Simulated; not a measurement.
# Rb2NaVCl6, a composed functional: a self-consistent calculation at fixed positions

Program: an electronic-structure code (development build), plane waves with its own PAW datasets. The cell is a known structure type with other elements put in, then strained and with its atoms displaced. It was generated, and needn't be a real material.

## Input

Lengths are in Å, energies in eV and positions fractional. Keys for the starting density, mixing and convergence are left out.

```yaml
crystal:
  lattice:
    - [-0.025916, 5.224225, 5.109169]
    - [5.118355, 0.021542, 5.061711]
    - [5.110513, 5.168925, 0.029383]
  atoms:
    - { symbol: Rb, position: [0.208762, 0.230391, 0.247262] }
    - { symbol: Rb, position: [0.73884, 0.705495, 0.752664] }
    - { symbol: Na, position: [0.487917, 0.503929, 0.514927] }
    - { symbol: V, position: [0.009458, 0.977218, 0.026756] }
    - { symbol: Cl, position: [0.186696, 0.750332, 0.796467] }
    - { symbol: Cl, position: [0.802228, 0.230914, 0.773991] }
    - { symbol: Cl, position: [0.790369, 0.213884, 0.229229] }
    - { symbol: Cl, position: [0.216489, 0.740468, 0.262846] }
    - { symbol: Cl, position: [0.77341, 0.765395, 0.197021] }
    - { symbol: Cl, position: [0.180132, 0.272427, 0.796569] }
kpoints:
  mp_grid: { grid: [3, 3, 3], shift: [0.0, 0.5, 0.5] }
magnetization:
  spin_polarized: false
scf:
  occupations: { method: cold, width: 0.0598 }
  lower_state_search: "off"
hamiltonian:
  pseudopotentials: { kind: paw }
  xc: { exchange: r2scan, correlation: pbe }
basis:
  ecutwfc: 500
```

## Result

- Free energy: -17480.4221 eV per cell, -1748.0422 eV per atom (its zero depends on the PAW datasets)
- Energy extrapolated to zero smearing: -17480.4187 eV per cell
- Valence electrons: 82
- k-points at the start of the run: 14
- Spin: not polarised

Electrons near each atom are the smooth valence density's integral over a sphere (radii in Å: Rb 1.40, Na 1.40, V 1.40, Cl 1.28). The spheres may overlap, only waves up to 11 Å⁻¹ are summed, and the values aren't ionic charges.

| Atom | Electrons |
|---|---|
| Rb 1 | 7.46 |
| Rb 2 | 7.46 |
| Na 3 | 8.22 |
| V 4 | 12.28 |
| Cl 5 | 6.30 |
| Cl 6 | 6.30 |
| Cl 7 | 6.34 |
| Cl 8 | 6.31 |
| Cl 9 | 6.31 |
| Cl 10 | 6.31 |

Long-wave Fourier components of the smooth valence density, as its integral over the cell times exp(-iG·r), in electrons:

| h k l | d, Å | Re | Im |
|---|---|---|---|
| 1 0 0 | 5.970 | 15.0 | -0.45 |
| 1 1 1 | 5.930 | 5.41 | -1.00 |
| 0 1 0 | 5.896 | 3.42 | 1.72 |
| 0 0 1 | 5.885 | 9.84 | -1.21 |
| 1 0 1 | 5.185 | 17.1 | -1.07 |
| 0 1 1 | 5.127 | 16.7 | -5.53 |
| 1 1 0 | 5.070 | 17.0 | -1.33 |
| 1 -1 0 | 3.658 | 18.0 | 2.33 |
| 2 1 1 | 3.653 | 17.3 | 5.02 |
| 1 1 2 | 3.634 | 16.8 | 2.44 |
| 1 0 -1 | 3.611 | 20.0 | 2.30 |
| 1 2 1 | 3.599 | 15.9 | 4.32 |
| 0 1 -1 | 3.598 | 17.3 | 6.40 |
| 2 0 1 | 3.137 | 0.81 | -1.69 |

This state isn't known to be the ground state.
